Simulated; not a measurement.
# Ni6Ge2Eu2, r2SCAN: a self-consistent calculation at fixed positions

Program: an electronic-structure code (development build), plane waves with its own PAW datasets. The cell is a known structure type with other elements put in, then strained and with its atoms displaced. It was generated, and needn't be a real material.

## Input

Lengths are in Å, energies in eV and positions fractional. Keys for the starting density, mixing and convergence are left out.

```yaml
crystal:
  lattice:
    - [6.012298, -0.004114, 0.011212]
    - [-0.004114, 6.024497, -0.000104]
    - [0.009819, -9.1e-05, 5.201855]
  atoms:
    - { symbol: Ni, position: [0.013181, 0.500204, 0.520686] }
    - { symbol: Ni, position: [0.020359, 0.994628, 0.501982] }
    - { symbol: Ni, position: [0.516345, 0.996703, 0.478909] }
    - { symbol: Ni, position: [0.52194, 0.479978, 0.503781] }
    - { symbol: Ni, position: [0.239163, 0.220041, 0.789577] }
    - { symbol: Ni, position: [0.758938, 0.774181, 0.184486] }
    - { symbol: Ge, position: [0.275711, 0.227731, 0.313779] }
    - { symbol: Ge, position: [0.760905, 0.785702, 0.7444] }
    - { symbol: Eu, position: [0.267665, 0.715851, 0.010756] }
    - { symbol: Eu, position: [0.772206, 0.213649, 0.00931] }
kpoints:
  mp_grid: { grid: [3, 3, 4], shift: [0.0, 0.0, 0.5] }
magnetization:
  spin_polarized: false
scf:
  occupations: { method: fermi_dirac }
  lower_state_search: standard
hamiltonian:
  pseudopotentials: { kind: paw }
  xc: r2scan
basis:
  ecutwfc: 500
```

## Result

- Free energy: -61224.1145 eV per cell, -6122.4115 eV per atom (its zero depends on the PAW datasets)
- Energy extrapolated to zero smearing: -61223.8899 eV per cell
- Valence electrons: 170
- k-points at the start of the run: 18
- Spin: not polarised

Electrons near each atom are the smooth valence density's integral over a sphere (radii in Å: Ni 1.38, Ge 1.40, Eu 1.40). The spheres may overlap, only waves up to 11 Å⁻¹ are summed, and the values aren't ionic charges.

| Atom | Electrons |
|---|---|
| Ni 1 | 17.37 |
| Ni 2 | 17.62 |
| Ni 3 | 17.69 |
| Ni 4 | 17.36 |
| Ni 5 | 17.53 |
| Ni 6 | 17.58 |
| Ge 7 | 13.34 |
| Ge 8 | 13.19 |
| Eu 9 | 14.58 |
| Eu 10 | 14.59 |

Long-wave Fourier components of the smooth valence density, as its integral over the cell times exp(-iG·r), in electrons:

| h k l | d, Å | Re | Im |
|---|---|---|---|
| 0 1 0 | 6.024 | 10.6 | -1.22 |
| 1 0 0 | 6.012 | 1.38 | 0.60 |
| 0 0 1 | 5.202 | -32.5 | 0.67 |
| 1 -1 0 | 4.258 | 29.4 | 3.05 |
| 1 1 0 | 4.253 | -28.1 | 6.15 |
| 1 0 1 | 3.941 | 9.30 | 12.2 |
| 0 1 -1 | 3.937 | -6.51 | 9.83 |
| 0 1 1 | 3.937 | 8.55 | 4.90 |
| 1 0 -1 | 3.926 | -6.16 | -0.67 |
| 1 -1 1 | 3.300 | -14.9 | 15.0 |
| 1 1 1 | 3.297 | 19.1 | -0.43 |
| 1 -1 -1 | 3.291 | -13.1 | 7.85 |
| 1 1 -1 | 3.288 | 11.8 | 2.98 |
| 0 2 0 | 3.012 | -6.94 | -2.76 |

This state isn't known to be the ground state.
